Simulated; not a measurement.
# YV2O8K3, a composed functional: a self-consistent calculation at fixed positions

Program: an electronic-structure code (development build), plane waves with its own PAW datasets. The cell is strained, with displaced atoms. It was generated, and needn't be a real material.

## Input

Lengths are in Å, energies in eV and positions fractional. Keys for the starting density, mixing and convergence are left out.

```yaml
crystal:
  lattice:
    - [5.82778376, -0.05681825, -0.04473696]
    - [-2.96309796, 5.01758174, 0.03459223]
    - [-0.05796, 0.01828671, 7.71415966]
  atoms:
    - { symbol: "Y", position: [0.0009921, 0.01049537, 0.50340155] }
    - { symbol: V, position: [0.66064596, 0.32917254, 0.76043635] }
    - { symbol: V, position: [0.32699629, 0.6672529, 0.25321127] }
    - { symbol: O, position: [0.66684425, 0.33359682, 0.96902966] }
    - { symbol: O, position: [0.33736038, 0.66986508, 0.03760785] }
    - { symbol: O, position: [0.36682578, 0.16957725, 0.67711652] }
    - { symbol: O, position: [0.81476821, 0.16840026, 0.6752786] }
    - { symbol: O, position: [0.81057525, 0.64126979, 0.67237641] }
    - { symbol: O, position: [0.1786086, 0.35680824, 0.32813617] }
    - { symbol: O, position: [0.17826758, 0.82391993, 0.3301283] }
    - { symbol: O, position: [0.63530312, 0.81579888, 0.34313869] }
    - { symbol: K, position: [0.64484275, 0.31811741, 0.290976] }
    - { symbol: K, position: [0.33809554, 0.66908127, 0.70559426] }
    - { symbol: K, position: [0.99198968, 0.98931274, 0.99866687] }
kpoints:
  mp_grid: { grid: [4, 4, 3], shift: [0.0, 0.0, 0.0] }
magnetization:
  spin_polarized: false
scf:
  occupations: { method: tetrahedron }
  lower_state_search: "off"
hamiltonian:
  pseudopotentials: { kind: paw }
  xc: { exchange: { slater: 0.2, rpw86: 0.8 }, correlation: vwn5 }
basis:
  ecutwfc: 420
```

## Result

- Free energy: -19078.8025 eV per cell, -1362.7716 eV per atom (its zero depends on the PAW datasets)
- Valence electrons: 112
- k-points at the start of the run: 26
- Spin: not polarised

Electrons near each atom are the smooth valence density's integral over a sphere (radii in Å: Y 1.40, V 1.40, O 0.95, K 1.40). The spheres may overlap, only waves up to 11 Å⁻¹ are summed, and the values aren't ionic charges.

| Atom | Electrons |
|---|---|
| Y 1 | 9.07 |
| V 2 | 15.71 |
| V 3 | 15.52 |
| O 4 | 5.78 |
| O 5 | 5.71 |
| O 6 | 5.89 |
| O 7 | 5.77 |
| O 8 | 5.79 |
| O 9 | 5.84 |
| O 10 | 5.80 |
| O 11 | 5.81 |
| K 12 | 7.88 |
| K 13 | 7.88 |
| K 14 | 7.80 |

Long-wave Fourier components of the smooth valence density, as its integral over the cell times exp(-iG·r), in electrons:

| h k l | d, Å | Re | Im |
|---|---|---|---|
| 0 0 1 | 7.713 | -10.5 | 0.45 |
| 1 -1 0 | 5.075 | -5.68 | -0.05 |
| 1 0 0 | 4.989 | -7.61 | -0.09 |
| 0 1 0 | 4.988 | -4.06 | 0.00 |
| 1 -1 -1 | 4.270 | -23.2 | -2.32 |
| 1 -1 1 | 4.210 | 11.6 | -1.26 |
| 1 0 -1 | 4.210 | 14.3 | 1.37 |
| 0 1 1 | 4.198 | 11.4 | 0.09 |
| 0 1 -1 | 4.180 | -23.3 | -1.47 |
| 1 0 1 | 4.169 | -24.0 | 0.52 |
| 0 0 2 | 3.857 | -23.9 | 1.68 |
| 1 -1 -2 | 3.094 | 17.6 | 1.45 |
| 1 0 -2 | 3.067 | 18.6 | 1.99 |
| 0 1 2 | 3.058 | 17.9 | 0.65 |

This state isn't known to be the ground state.
